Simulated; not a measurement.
# Mg2ZnTe4, r2SCAN with spin-orbit coupling: a self-consistent calculation at fixed positions

Program: an electronic-structure code (development build), plane waves with its own PAW datasets. The cell is a known structure type with other elements put in, at an estimated volume. It was generated, and needn't be a real material.

## Input

Lengths are in Å, energies in eV and positions fractional. Keys for the starting density, mixing and convergence are left out.

```yaml
crystal:
  lattice:
    - [0.0, 5.906546, 0.0]
    - [5.906546, 0.0, 0.0]
    - [2.953273, 2.953273, -6.015372]
  atoms:
    - { symbol: Mg, position: [0.5, 0.5, 0.0] }
    - { symbol: Zn, position: [0.0, 0.0, 0.0] }
    - { symbol: Mg, position: [0.75, 0.25, 0.5] }
    - { symbol: Te, position: [0.375, 0.375, 0.75] }
    - { symbol: Te, position: [0.625, 0.125, 0.25] }
    - { symbol: Te, position: [0.875, 0.875, 0.75] }
    - { symbol: Te, position: [0.125, 0.625, 0.25] }
kpoints:
  mp_grid: { grid: [4, 4, 3], shift: [0.5, 0.5, 0.5] }
magnetization:
  noncollinear: true
  spin_orbit: true
scf:
  occupations: { method: fermi_dirac }
hamiltonian:
  pseudopotentials: { kind: paw_fr }
  xc: r2scan
basis:
  ecutwfc: 500
```

## Result

- Free energy: -35112.3520 eV per cell, -5016.0503 eV per atom (its zero depends on the PAW datasets)
- Energy extrapolated to zero smearing: -35112.2766 eV per cell
- Valence electrons: 96
- k-points at the start of the run: 24
- Spin: spinor wavefunctions, with every site's spin moment under 0.01 μB

Electrons near each atom are the smooth valence density's integral over a sphere (radii in Å: Mg 1.40, Zn 1.40, Te 1.40). The spheres may overlap, only waves up to 11 Å⁻¹ are summed, and the values aren't ionic charges.

| Atom | Electrons |
|---|---|
| Mg 1 | 9.30 |
| Zn 2 | 11.39 |
| Mg 3 | 9.30 |
| Te 4 | 14.26 |
| Te 5 | 14.26 |
| Te 6 | 14.26 |
| Te 7 | 14.26 |

Long-wave Fourier components of the smooth valence density, as its integral over the cell times exp(-iG·r), in electrons:

| h k l | d, Å | Re | Im |
|---|---|---|---|
| 0 0 1 | 6.015 | 10.7 | 0.00 |
| 0 1 0 | 5.302 | 1.85 | -8.57 |
| 0 1 1 | 5.302 | 1.85 | 8.57 |
| 1 0 0 | 5.302 | 1.85 | 8.57 |
| 1 0 1 | 5.302 | 1.85 | -8.57 |
| 1 1 1 | 4.177 | 9.67 | 0.00 |
| 1 -1 0 | 4.177 | 9.67 | 0.00 |
| 1 1 0 | 3.431 | 24.0 | 42.0 |
| 1 1 2 | 3.431 | 24.0 | -42.0 |
| 1 -1 1 | 3.431 | 24.0 | 42.0 |
| 1 -1 -1 | 3.431 | 24.0 | -42.0 |
| 0 1 2 | 3.318 | 1.44 | -7.34 |
| 0 1 -1 | 3.318 | 1.44 | 7.34 |
| 1 0 2 | 3.318 | 1.44 | 7.34 |

This state isn't known to be the ground state.
